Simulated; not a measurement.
# La6Sb2O5, a composed functional: a self-consistent calculation at fixed positions

Program: an electronic-structure code (development build), plane waves with its own PAW datasets. The cell is a crystal's, with a point defect. It was generated, and needn't be a real material.

## Input

Lengths are in Å, energies in eV and positions fractional. Keys for the starting density, mixing and convergence are left out.

```yaml
crystal:
  lattice:
    - [0.158614, 4.137289, 0.000261]
    - [7.155439, -1.800952, -0.015952]
    - [-0.970462, 2.028196, -10.745124]
  atoms:
    - { symbol: La, position: [0.700514, 0.841055, 0.532906] }
    - { symbol: La, position: [0.415062, 0.22085, 0.434529] }
    - { symbol: La, position: [0.650791, 0.37902, 0.097727] }
    - { symbol: La, position: [0.361868, 0.62029, 0.914782] }
    - { symbol: La, position: [0.181012, 0.109824, 0.788984] }
    - { symbol: La, position: [0.842843, 0.875154, 0.178581] }
    - { symbol: Sb, position: [0.13573, 0.548222, 0.345446] }
    - { symbol: Sb, position: [0.898808, 0.426004, 0.689614] }
    - { symbol: O, position: [0.223198, 0.929376, 0.576885] }
    - { symbol: O, position: [0.836266, 0.066885, 0.41049] }
    - { symbol: O, position: [0.508186, 0.068585, 0.204816] }
    - { symbol: O, position: [0.178437, 0.326254, 0.981597] }
    - { symbol: O, position: [0.87069, 0.701763, 0.013864] }
kpoints:
  mp_grid: { grid: [5, 3, 2], shift: [0.0, 0.5, 0.5] }
magnetization:
  spin_polarized: false
scf:
  occupations: { method: fermi_dirac }
  lower_state_search: "off"
hamiltonian:
  pseudopotentials: { kind: paw }
  xc: { exchange: rpbe, correlation: pbe }
basis:
  ecutwfc: 420
```

## Result

- Free energy: -53408.7462 eV per cell, -4108.3651 eV per atom (its zero depends on the PAW datasets)
- Energy extrapolated to zero smearing: -53408.6468 eV per cell
- Valence electrons: 126
- k-points at the start of the run: 15
- Spin: not polarised

Electrons near each atom are the smooth valence density's integral over a sphere (radii in Å: La 1.40, Sb 1.40, O 0.95). The spheres may overlap, only waves up to 11 Å⁻¹ are summed, and the values aren't ionic charges.

| Atom | Electrons |
|---|---|
| La 1 | 8.49 |
| La 2 | 8.25 |
| La 3 | 8.23 |
| La 4 | 8.33 |
| La 5 | 8.18 |
| La 6 | 8.49 |
| Sb 7 | 13.18 |
| Sb 8 | 13.15 |
| O 9 | 5.74 |
| O 10 | 5.74 |
| O 11 | 5.65 |
| O 12 | 5.68 |
| O 13 | 5.79 |

Long-wave Fourier components of the smooth valence density, as its integral over the cell times exp(-iG·r), in electrons:

| h k l | d, Å | Re | Im |
|---|---|---|---|
| 0 0 1 | 10.748 | -5.75 | -6.32 |
| 0 1 0 | 7.187 | -7.06 | -4.62 |
| 0 1 -1 | 6.255 | -17.0 | 6.03 |
| 0 1 1 | 5.728 | -7.40 | -2.94 |
| 0 0 2 | 5.374 | 4.83 | 0.57 |
| 0 1 -2 | 4.514 | -1.13 | 14.7 |
| 0 1 2 | 4.120 | 3.45 | 0.10 |
| 1 0 0 | 3.999 | 11.7 | -0.40 |
| 1 0 1 | 3.960 | 1.49 | 7.57 |
| 1 -1 1 | 3.846 | 14.1 | -0.93 |
| 1 -1 0 | 3.812 | -4.67 | -0.32 |
| 0 2 0 | 3.593 | 11.9 | 3.04 |
| 0 0 3 | 3.583 | 8.61 | -7.28 |
| 1 0 -1 | 3.567 | -8.09 | -6.36 |

This state isn't known to be the ground state.
